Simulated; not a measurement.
# Ca2Au4NaSr2H6, r2SCAN: a self-consistent calculation at fixed positions

Program: an electronic-structure code (development build), plane waves with its own PAW datasets. The cell is a stack of two films. It was generated, and needn't be a real material.

## Input

Lengths are in Å, energies in eV and positions fractional. Keys for the starting density, mixing and convergence are left out.

```yaml
crystal:
  lattice:
    - [5.773164, 0.014234, 0.007044]
    - [-2.874255, 4.96846, -0.033224]
    - [0.012668, -0.061685, 10.210937]
  atoms:
    - { symbol: Ca, position: [0.62803, 0.059497, 0.258399] }
    - { symbol: Ca, position: [0.354386, 0.441517, 0.3894] }
    - { symbol: Au, position: [0.628853, 0.570459, 0.101191] }
    - { symbol: Au, position: [0.144592, 0.541428, 0.088142] }
    - { symbol: Au, position: [0.989361, 0.72133, 0.313935] }
    - { symbol: Au, position: [0.167837, 0.072826, 0.093594] }
    - { symbol: Na, position: [0.364261, 0.55743, 0.751827] }
    - { symbol: Sr, position: [0.075594, 0.919036, 0.874268] }
    - { symbol: Sr, position: [0.683023, 0.222767, 0.647007] }
    - { symbol: H, position: [0.257309, 0.672815, 0.674382] }
    - { symbol: H, position: [0.054837, 0.42123, 0.830911] }
    - { symbol: H, position: [0.522844, 0.382344, 0.825846] }
    - { symbol: H, position: [0.689837, 0.686707, 0.656007] }
    - { symbol: H, position: [0.489413, 0.83926, 0.864033] }
    - { symbol: H, position: [0.230173, 0.276276, 0.658997] }
kpoints:
  mp_grid: { grid: [4, 4, 2], shift: [0.5, 0.0, 0.5] }
magnetization:
  spin_polarized: false
scf:
  occupations: { method: gaussian, width: 0.0149 }
  lower_state_search: "off"
hamiltonian:
  pseudopotentials: { kind: paw }
  xc: r2scan
basis:
  ecutwfc: 500
```

## Result

- Free energy: -64988.7476 eV per cell, -4332.5832 eV per atom (its zero depends on the PAW datasets)
- Energy extrapolated to zero smearing: -64988.7472 eV per cell
- Valence electrons: 131
- k-points at the start of the run: 16
- Spin: not polarised

Electrons near each atom are the smooth valence density's integral over a sphere (radii in Å: Ca 1.40, Au 1.40, Na 1.40, Sr 1.40, H 0.66). The spheres may overlap, only waves up to 11 Å⁻¹ are summed, and the values aren't ionic charges.

| Atom | Electrons |
|---|---|
| Ca 1 | 8.32 |
| Ca 2 | 8.28 |
| Au 3 | 17.82 |
| Au 4 | 17.79 |
| Au 5 | 17.79 |
| Au 6 | 18.02 |
| Na 7 | 9.32 |
| Sr 8 | 8.22 |
| Sr 9 | 7.95 |
| H 10 | 0.64 |
| H 11 | 0.61 |
| H 12 | 0.62 |
| H 13 | 0.60 |
| H 14 | 0.61 |
| H 15 | 0.63 |

Long-wave Fourier components of the smooth valence density, as its integral over the cell times exp(-iG·r), in electrons:

| h k l | d, Å | Re | Im |
|---|---|---|---|
| 0 0 1 | 10.210 | 31.6 | -34.7 |
| 0 0 2 | 5.105 | -11.9 | -24.0 |
| 1 0 0 | 5.004 | 9.61 | -18.3 |
| 1 -1 0 | 4.983 | 13.3 | -12.6 |
| 0 1 0 | 4.975 | -20.2 | 13.9 |
| 1 0 -1 | 4.500 | 8.98 | -1.03 |
| 0 1 -1 | 4.494 | -14.4 | 0.31 |
| 1 -1 1 | 4.492 | -1.58 | -7.58 |
| 1 0 1 | 4.487 | 8.04 | -27.0 |
| 1 -1 -1 | 4.464 | 27.7 | 0.94 |
| 0 1 1 | 4.452 | 8.74 | 9.43 |
| 0 1 -2 | 3.585 | 8.87 | -16.2 |
| 1 0 -2 | 3.581 | 3.81 | -14.9 |
| 1 -1 2 | 3.580 | 14.6 | -2.61 |

This state isn't known to be the ground state.
